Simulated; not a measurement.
# CrO3Bi, PBE: a self-consistent calculation at fixed positions

Program: an electronic-structure code (development build), plane waves with its own PAW datasets. The cell is a known structure type with other elements put in, at an estimated volume. It was generated, and needn't be a real material.

## Input

Lengths are in Å, energies in eV and positions fractional. Keys for the starting density, mixing and convergence are left out.

```yaml
crystal:
  lattice:
    - [4.02957016, 0.0, 0.0]
    - [0.0, 4.02957016, 0.0]
    - [0.0, 0.0, 4.02957016]
  atoms:
    - { symbol: Cr, position: [0.0, 0.0, 0.0], spin: 3.0 }
    - { symbol: O, position: [0.5, 0.0, 0.0] }
    - { symbol: O, position: [0.0, 0.5, 0.0] }
    - { symbol: O, position: [0.0, 0.0, 0.5] }
    - { symbol: Bi, position: [0.5, 0.5, 0.5] }
kpoints:
  mp_grid: { grid: [5, 5, 5], shift: [0.5, 0.5, 0.5] }
magnetization:
  spin_polarized: true
scf:
  occupations: { method: fermi_dirac, width: 0.0346 }
hamiltonian:
  pseudopotentials: { kind: paw }
  xc: pbe
basis:
  ecutwfc: 420
```

## Result

- Free energy: -17475.8308 eV per cell, -3495.1662 eV per atom (its zero depends on the PAW datasets)
- Energy extrapolated to zero smearing: -17475.8267 eV per cell
- Valence electrons: 47
- k-points at the start of the run: 10
- Spin: collinear
- Total spin moment of the cell: about 3.0 μB

Electrons near each atom are the smooth valence density's integral over a sphere (radii in Å: Cr 1.40, O 0.95, Bi 1.40). The spheres may overlap, only waves up to 11 Å⁻¹ are summed, and the values aren't ionic charges. The spin moments are the program's own, from other spheres that don't overlap.

| Atom | Electrons | Spin moment, μB |
|---|---|---|
| Cr 1 | 13.84 | 2.31 |
| O 2 | 5.60 | 0.01 |
| O 3 | 5.60 | 0.01 |
| O 4 | 5.60 | 0.01 |
| Bi 5 | 12.32 | 0.07 |

Long-wave Fourier components of the smooth valence density, as the integral over the cell of the density times exp(-iG·r), in electrons:

| h k l | d, Å | Re | Im |
|---|---|---|---|
| 0 0 1 | 4.030 | 6.03 | 0.00 |
| 0 1 0 | 4.030 | 6.03 | 0.00 |
| 1 0 0 | 4.030 | 6.03 | 0.00 |
| 0 1 1 | 2.849 | 12.0 | 0.00 |
| 0 1 -1 | 2.849 | 12.0 | 0.00 |
| 1 0 1 | 2.849 | 12.0 | 0.00 |
| 1 0 -1 | 2.849 | 12.0 | 0.00 |
| 1 1 0 | 2.849 | 12.0 | 0.00 |
| 1 -1 0 | 2.849 | 12.0 | 0.00 |
| 1 1 1 | 2.326 | -8.87 | 0.00 |
| 1 1 -1 | 2.326 | -8.87 | 0.00 |
| 1 -1 1 | 2.326 | -8.87 | 0.00 |
| 1 -1 -1 | 2.326 | -8.87 | 0.00 |
| 0 0 2 | 2.015 | 20.2 | 0.00 |

This state isn't known to be the ground state.
